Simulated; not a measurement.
# Cl8Tl2PdHg2, a composed functional +U: a self-consistent calculation at fixed positions

Program: an electronic-structure code (development build), plane waves with its own PAW datasets. The cell is strained, with displaced atoms. It was generated, and needn't be a real material.

## Input

Lengths are in Å, energies in eV and positions fractional. Keys for the starting density, mixing and convergence are left out.

```yaml
crystal:
  lattice:
    - [5.587835, 3.347303, 0.07011]
    - [5.561348, -3.30259, 0.023686]
    - [3.091075, -0.050799, -9.106281]
  atoms:
    - { symbol: Cl, position: [0.929611, 0.905479, 0.702189] }
    - { symbol: Cl, position: [0.094751, 0.080088, 0.297738] }
    - { symbol: Tl, position: [0.399037, 0.422698, 0.811266] }
    - { symbol: Tl, position: [0.611628, 0.607034, 0.157131] }
    - { symbol: Pd, position: [0.008681, 0.997425, 0.011151] }
    - { symbol: Cl, position: [0.35059, 0.336884, 0.497223] }
    - { symbol: Cl, position: [0.636196, 0.660611, 0.519131] }
    - { symbol: Hg, position: [0.143664, 0.131658, 0.577136] }
    - { symbol: Hg, position: [0.850345, 0.886271, 0.402995] }
    - { symbol: Cl, position: [0.890218, 0.367384, 0.855705] }
    - { symbol: Cl, position: [0.640128, 0.098486, 0.116435] }
    - { symbol: Cl, position: [0.118622, 0.625653, 0.129248] }
    - { symbol: Cl, position: [0.37149, 0.879633, 0.864171] }
kpoints:
  mp_grid: { grid: [3, 3, 2], shift: [0.5, 0.5, 0.0] }
magnetization:
  spin_polarized: false
scf:
  occupations: { method: cold, width: 0.0164 }
  lower_state_search: "off"
hamiltonian:
  pseudopotentials: { kind: paw }
  xc: { exchange: pbe, correlation: pbe }
  hubbard:
    projectors: all-electron-ortho-atomic
    sites: [{ species: Pd, l: d, u_eff: 3.11 }]
basis:
  ecutwfc: 420
```

## Result

- Free energy: -66131.8238 eV per cell, -5087.0634 eV per atom (its zero depends on the PAW datasets)
- Energy extrapolated to zero smearing: -66131.8238 eV per cell
- Valence electrons: 140
- k-points at the start of the run: 10
- Spin: not polarised

Electrons near each atom are the smooth valence density's integral over a sphere (radii in Å: Cl 1.28, Tl 1.40, Pd 1.40, Hg 1.40). The spheres may overlap, only waves up to 11 Å⁻¹ are summed, and the values aren't ionic charges.

| Atom | Electrons |
|---|---|
| Cl 1 | 6.19 |
| Cl 2 | 6.21 |
| Tl 3 | 11.12 |
| Tl 4 | 11.11 |
| Pd 5 | 17.62 |
| Cl 6 | 6.32 |
| Cl 7 | 6.20 |
| Hg 8 | 18.66 |
| Hg 9 | 18.52 |
| Cl 10 | 6.22 |
| Cl 11 | 6.30 |
| Cl 12 | 6.29 |
| Cl 13 | 6.25 |

Eigenvalues of the Hubbard occupation matrices (for one spin):

- Pd 5 4d: 0.56 0.98 0.99 0.99 0.99

Long-wave Fourier components of the smooth valence density, as its integral over the cell times exp(-iG·r), in electrons:

| h k l | d, Å | Re | Im |
|---|---|---|---|
| 0 0 1 | 9.131 | -3.10 | -0.41 |
| 1 0 0 | 5.662 | 23.7 | -0.94 |
| 0 1 0 | 5.601 | 27.4 | 1.35 |
| 1 1 1 | 5.368 | 31.6 | 0.63 |
| 1 1 0 | 5.294 | 18.5 | -1.62 |
| 0 1 1 | 5.204 | 7.83 | -1.24 |
| 1 0 1 | 5.187 | 14.4 | -1.34 |
| 0 0 2 | 4.566 | 18.3 | -3.55 |
| 1 0 -1 | 4.507 | -23.0 | 4.51 |
| 0 1 -1 | 4.436 | -23.8 | 8.77 |
| 1 1 2 | 4.163 | -16.1 | -3.69 |
| 1 1 -1 | 4.061 | 13.3 | -1.56 |
| 0 1 2 | 3.893 | 15.1 | -0.67 |
| 1 0 2 | 3.860 | 8.26 | -1.07 |

This state isn't known to be the ground state.
